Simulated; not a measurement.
# Eu4Ga4Sn4, r2SCAN: a self-consistent calculation at fixed positions

Program: an electronic-structure code (development build), plane waves with its own PAW datasets. The cell is strained, with displaced atoms. It was generated, and needn't be a real material.

## Input

Lengths are in Å, energies in eV and positions fractional. Keys for the starting density, mixing and convergence are left out.

```yaml
crystal:
  lattice:
    - [4.494063, 0.003982, -0.009742]
    - [-2.243583, 3.874806, -3.8e-05]
    - [-0.038903, -0.022637, 17.923215]
  atoms:
    - { symbol: Eu, position: [0.025628, 0.991119, 0.994489] }
    - { symbol: Eu, position: [0.036158, 0.034093, 0.507976] }
    - { symbol: Eu, position: [0.04074, 0.061475, 0.246857] }
    - { symbol: Eu, position: [0.030938, 0.031233, 0.753276] }
    - { symbol: Ga, position: [0.690373, 0.312175, 0.160171] }
    - { symbol: Ga, position: [0.26275, 0.638499, 0.668281] }
    - { symbol: Ga, position: [0.697119, 0.328592, 0.330726] }
    - { symbol: Ga, position: [0.337176, 0.640474, 0.851473] }
    - { symbol: Sn, position: [0.301882, 0.717363, 0.12671] }
    - { symbol: Sn, position: [0.639372, 0.301329, 0.616856] }
    - { symbol: Sn, position: [0.357154, 0.659523, 0.382206] }
    - { symbol: Sn, position: [0.668165, 0.310548, 0.876756] }
kpoints:
  mp_grid: { grid: [5, 5, 1], shift: [0.0, 0.0, 0.5] }
magnetization:
  spin_polarized: false
scf:
  occupations: { method: fermi_dirac }
  lower_state_search: standard
hamiltonian:
  pseudopotentials: { kind: paw }
  xc: r2scan
basis:
  ecutwfc: 500
```

## Result

- Free energy: -74413.0719 eV per cell, -6201.0893 eV per atom (its zero depends on the PAW datasets)
- Energy extrapolated to zero smearing: -74412.8010 eV per cell
- Valence electrons: 176
- k-points at the start of the run: 13
- Spin: not polarised

Electrons near each atom are the smooth valence density's integral over a sphere (radii in Å: Eu 1.40, Ga 1.40, Sn 1.40). The spheres may overlap, only waves up to 11 Å⁻¹ are summed, and the values aren't ionic charges.

| Atom | Electrons |
|---|---|
| Eu 1 | 14.66 |
| Eu 2 | 14.70 |
| Eu 3 | 14.82 |
| Eu 4 | 14.78 |
| Ga 5 | 12.29 |
| Ga 6 | 12.14 |
| Ga 7 | 12.13 |
| Ga 8 | 12.18 |
| Sn 9 | 12.50 |
| Sn 10 | 12.41 |
| Sn 11 | 12.34 |
| Sn 12 | 12.46 |

Long-wave Fourier components of the smooth valence density, as its integral over the cell times exp(-iG·r), in electrons:

| h k l | d, Å | Re | Im |
|---|---|---|---|
| 0 0 1 | 17.923 | 1.74 | 0.57 |
| 0 0 2 | 8.961 | -19.5 | 0.12 |
| 0 0 3 | 5.974 | -3.51 | 7.01 |
| 0 0 4 | 4.481 | -17.7 | 2.10 |
| 1 0 0 | 3.891 | 11.6 | -10.5 |
| 1 -1 0 | 3.885 | -2.12 | -0.57 |
| 0 1 0 | 3.877 | 8.97 | -11.9 |
| 1 0 -1 | 3.807 | -8.08 | -0.48 |
| 1 -1 -1 | 3.799 | 1.31 | -7.63 |
| 1 0 1 | 3.799 | 10.1 | 1.50 |
| 1 -1 1 | 3.795 | -7.23 | 1.88 |
| 0 1 -1 | 3.791 | 8.55 | 5.67 |
| 0 1 1 | 3.787 | -3.46 | 2.65 |
| 0 0 5 | 3.585 | -3.19 | 5.02 |

This state isn't known to be the ground state.
